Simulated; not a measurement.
# S4Rb2Fe2, revPBE: a self-consistent calculation at fixed positions

Program: an electronic-structure code (development build), plane waves with its own PAW datasets. The cell is a known structure type with other elements put in, at an estimated volume. It was generated, and needn't be a real material.

## Input

Lengths are in Å, energies in eV and positions fractional. Keys for the starting density, mixing and convergence are left out.

```yaml
crystal:
  lattice:
    - [0.0, 5.5301721, 0.0]
    - [6.03030488, -2.76508605, 0.0]
    - [3.38079836, 0.0, -6.31442864]
  atoms:
    - { symbol: S, position: [0.5357, 0.0714, 0.7101] }
    - { symbol: S, position: [0.4643, 0.9286, 0.2899] }
    - { symbol: Rb, position: [0.1752, 0.3504, 0.3686] }
    - { symbol: Rb, position: [0.8248, 0.6496, 0.6314] }
    - { symbol: Fe, position: [0.2493, 0.0, 0.0], spin: 4, spin_axis: [0.26211, -0.47077, -0.84242] }
    - { symbol: Fe, position: [0.7507, 0.0, 0.0], spin: 4, spin_axis: [0.98849, 0.13696, -0.06428] }
    - { symbol: S, position: [0.1783, 0.3566, 0.9093] }
    - { symbol: S, position: [0.8217, 0.6434, 0.0907] }
kpoints:
  mp_grid: { grid: [4, 4, 3], shift: [0.0, 0.5, 0.5] }
magnetization:
  noncollinear: true
  spin_orbit: false
scf:
  occupations: { method: cold, width: 0.0948 }
hamiltonian:
  pseudopotentials: { kind: paw }
  xc: revpbe
basis:
  ecutwfc: 420
```

## Result

- Free energy: -19136.3837 eV per cell, -2392.0480 eV per atom (its zero depends on the PAW datasets)
- Energy extrapolated to zero smearing: -19136.3837 eV per cell
- Valence electrons: 74
- k-points at the start of the run: 16
- Spin: spinor wavefunctions
- Total spin moment of the cell: about (0.0, 0.0, 0.0) μB

Electrons near each atom are the smooth valence density's integral over a sphere (radii in Å: S 1.32, Rb 1.40, Fe 1.40). The spheres may overlap, only waves up to 11 Å⁻¹ are summed, and the values aren't ionic charges. The spin moments are the program's own, under a smooth weight round each atom that overlaps its neighbours', so an atom can show some of a neighbour's spin and they needn't add up to the total.

| Atom | Electrons | Spin moment (x, y, z), μB |
|---|---|---|
| S 1 | 5.28 | 0.00, 0.00, 0.00 |
| S 2 | 5.28 | 0.00, 0.00, 0.00 |
| Rb 3 | 7.48 | 0.00, 0.00, 0.00 |
| Rb 4 | 7.48 | 0.00, 0.00, 0.00 |
| Fe 5 | 15.43 | -1.83, -1.53, -1.96 |
| Fe 6 | 15.43 | 1.83, 1.53, 1.96 |
| S 7 | 5.27 | 0.00, 0.00, 0.00 |
| S 8 | 5.27 | 0.00, 0.00, 0.00 |

Long-wave Fourier components of the smooth valence density, as the integral over the cell of the density times exp(-iG·r), in electrons:

| h k l | d, Å | Re | Im |
|---|---|---|---|
| 0 0 1 | 6.314 | 25.4 | 0.00 |
| 0 1 1 | 5.561 | 26.7 | 0.00 |
| 0 1 0 | 5.316 | 22.7 | 0.00 |
| 1 0 0 | 4.906 | 1.03 | 0.00 |
| 1 -1 0 | 4.906 | 1.03 | 0.00 |
| 1 0 1 | 4.362 | -4.01 | 0.00 |
| 1 -1 -1 | 4.362 | -4.01 | 0.00 |
| 0 1 2 | 3.547 | 29.3 | 0.00 |
| 1 0 -1 | 3.521 | 5.89 | 0.00 |
| 1 -1 1 | 3.521 | 5.89 | 0.00 |
| 0 1 -1 | 3.360 | 23.5 | 0.00 |
| 1 1 1 | 3.241 | -0.78 | 0.00 |
| 1 -2 -1 | 3.241 | -0.78 | 0.00 |
| 0 0 2 | 3.157 | 19.7 | 0.00 |

This state isn't known to be the ground state.
